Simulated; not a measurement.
# PdO2Ag2, HSE06: a self-consistent calculation at fixed positions

Program: an electronic-structure code (development build), plane waves with its own PAW datasets. The cell is strained, with displaced atoms. It was generated, and needn't be a real material.

## Input

Lengths are in Å, energies in eV and positions fractional. Keys for the starting density, mixing and convergence are left out.

```yaml
crystal:
  lattice:
    - [0.033614, 3.033931, 0.032725]
    - [4.697349, 0.050904, -0.03237]
    - [2.400649, 1.488577, -4.985311]
  atoms:
    - { symbol: Pd, position: [0.012678, 0.99846, 0.007097] }
    - { symbol: O, position: [0.351656, 0.876115, 0.276282] }
    - { symbol: O, position: [0.595779, 0.118458, 0.720673] }
    - { symbol: Ag, position: [0.365627, 0.333329, 0.31258] }
    - { symbol: Ag, position: [0.602191, 0.633079, 0.713458] }
kpoints:
  mp_grid: { grid: [4, 3, 2], shift: [0, 0, 0] }
magnetization:
  spin_polarized: false
scf:
  occupations: { method: fermi_dirac }
hamiltonian:
  pseudopotentials: { kind: paw }
  xc: hse06
basis:
  ecutwfc: 420
```

## Result

The hybrid ran on the mesh above. Its free energy and density were then corrected to a 6×4×4 mesh, by adding the change that a PBE run showed between the two meshes.

- Free energy: -23293.0080 eV per cell, -4658.6016 eV per atom (its zero depends on the PAW datasets)
- Valence electrons: 68
- k-points at the start of the run: 14
- Spin: not polarised

Electrons near each atom are the smooth valence density's integral over a sphere (radii in Å: Pd 1.40, O 0.95, Ag 1.40). The spheres may overlap, only waves up to 11 Å⁻¹ are summed, and the values aren't ionic charges.

| Atom | Electrons |
|---|---|
| Pd 1 | 17.56 |
| O 2 | 5.64 |
| O 3 | 5.62 |
| Ag 4 | 17.95 |
| Ag 5 | 17.91 |

Long-wave Fourier components of the smooth valence density, as its integral over the cell times exp(-iG·r), in electrons:

| h k l | d, Å | Re | Im |
|---|---|---|---|
| 0 0 1 | 4.984 | 3.35 | 0.11 |
| 0 1 1 | 4.272 | 1.90 | -0.77 |
| 0 1 0 | 4.225 | 3.79 | -1.64 |
| 1 0 0 | 2.919 | -13.1 | -3.80 |
| 1 0 1 | 2.884 | -3.90 | -2.42 |
| 0 1 2 | 2.731 | 25.4 | -2.42 |
| 0 1 -1 | 2.694 | 25.6 | 4.64 |
| 1 1 1 | 2.574 | 24.3 | 0.10 |
| 1 -1 0 | 2.522 | 23.8 | -2.13 |
| 0 0 2 | 2.492 | -14.8 | 1.87 |
| 0 2 1 | 2.348 | 36.4 | 2.75 |
| 1 1 0 | 2.297 | 6.46 | -1.14 |
| 1 1 2 | 2.277 | 1.78 | -1.27 |
| 1 -1 -1 | 2.274 | 7.91 | -0.38 |

This state isn't known to be the ground state.
